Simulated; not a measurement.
# Ca2In4P4, revPBE: a self-consistent calculation at fixed positions

Program: an electronic-structure code (development build), plane waves with its own PAW datasets. The cell is strained, with displaced atoms. It was generated, and needn't be a real material.

## Input

Lengths are in Å, energies in eV and positions fractional. Keys for the starting density, mixing and convergence are left out.

```yaml
crystal:
  lattice:
    - [1.935771, 3.480015, 0.001337]
    - [-2.034434, 3.536978, 0.03512]
    - [-0.146219, 0.091103, 18.082907]
  atoms:
    - { symbol: Ca, position: [0.010558, 0.005765, 0.50316] }
    - { symbol: Ca, position: [0.011046, 0.994687, 0.002625] }
    - { symbol: In, position: [0.674394, 0.676501, 0.331047] }
    - { symbol: In, position: [0.335197, 0.331193, 0.827131] }
    - { symbol: In, position: [0.652045, 0.671362, 0.169551] }
    - { symbol: In, position: [0.336498, 0.333516, 0.673673] }
    - { symbol: P, position: [0.337921, 0.338606, 0.398173] }
    - { symbol: P, position: [0.65977, 0.672849, 0.895734] }
    - { symbol: P, position: [0.331981, 0.337511, 0.106485] }
    - { symbol: P, position: [0.663165, 0.654241, 0.603464] }
kpoints:
  mp_grid: { grid: [5, 5, 1], shift: [0.0, 0.0, 0.0] }
magnetization:
  spin_polarized: false
scf:
  occupations: { method: fermi_dirac }
  lower_state_search: "off"
hamiltonian:
  pseudopotentials: { kind: paw }
  xc: revpbe
basis:
  ecutwfc: 420
```

## Result

- Free energy: -29093.0839 eV per cell, -2909.3084 eV per atom (its zero depends on the PAW datasets)
- Energy extrapolated to zero smearing: -29093.0819 eV per cell
- Valence electrons: 92
- k-points at the start of the run: 13
- Spin: not polarised

Electrons near each atom are the smooth valence density's integral over a sphere (radii in Å: Ca 1.40, In 1.40, P 1.39). The spheres may overlap, only waves up to 11 Å⁻¹ are summed, and the values aren't ionic charges.

| Atom | Electrons |
|---|---|
| Ca 1 | 8.43 |
| Ca 2 | 8.41 |
| In 3 | 11.47 |
| In 4 | 11.49 |
| In 5 | 11.50 |
| In 6 | 11.48 |
| P 7 | 4.56 |
| P 8 | 4.54 |
| P 9 | 4.60 |
| P 10 | 4.56 |

Long-wave Fourier components of the smooth valence density, as the integral over the cell of the density times exp(-iG·r), in electrons:

| h k l | d, Å | Re | Im |
|---|---|---|---|
| 0 0 1 | 18.080 | -0.09 | 0.32 |
| 0 0 2 | 9.040 | -3.53 | -0.58 |
| 0 0 3 | 6.027 | -0.39 | -1.53 |
| 0 0 4 | 4.520 | -12.3 | -0.66 |
| 0 0 5 | 3.616 | 0.04 | 1.48 |
| 1 1 0 | 3.507 | -9.35 | -0.56 |
| 0 1 0 | 3.497 | -8.96 | 0.31 |
| 1 1 1 | 3.450 | -20.0 | 0.46 |
| 0 1 1 | 3.446 | 21.2 | -0.12 |
| 1 1 -1 | 3.437 | 20.7 | -0.26 |
| 0 1 -1 | 3.421 | -20.9 | 0.98 |
| 1 0 0 | 3.413 | -9.95 | -1.00 |
| 1 0 -1 | 3.360 | -20.6 | -0.34 |
| 1 0 1 | 3.348 | 19.7 | -0.49 |

This state isn't known to be the ground state.
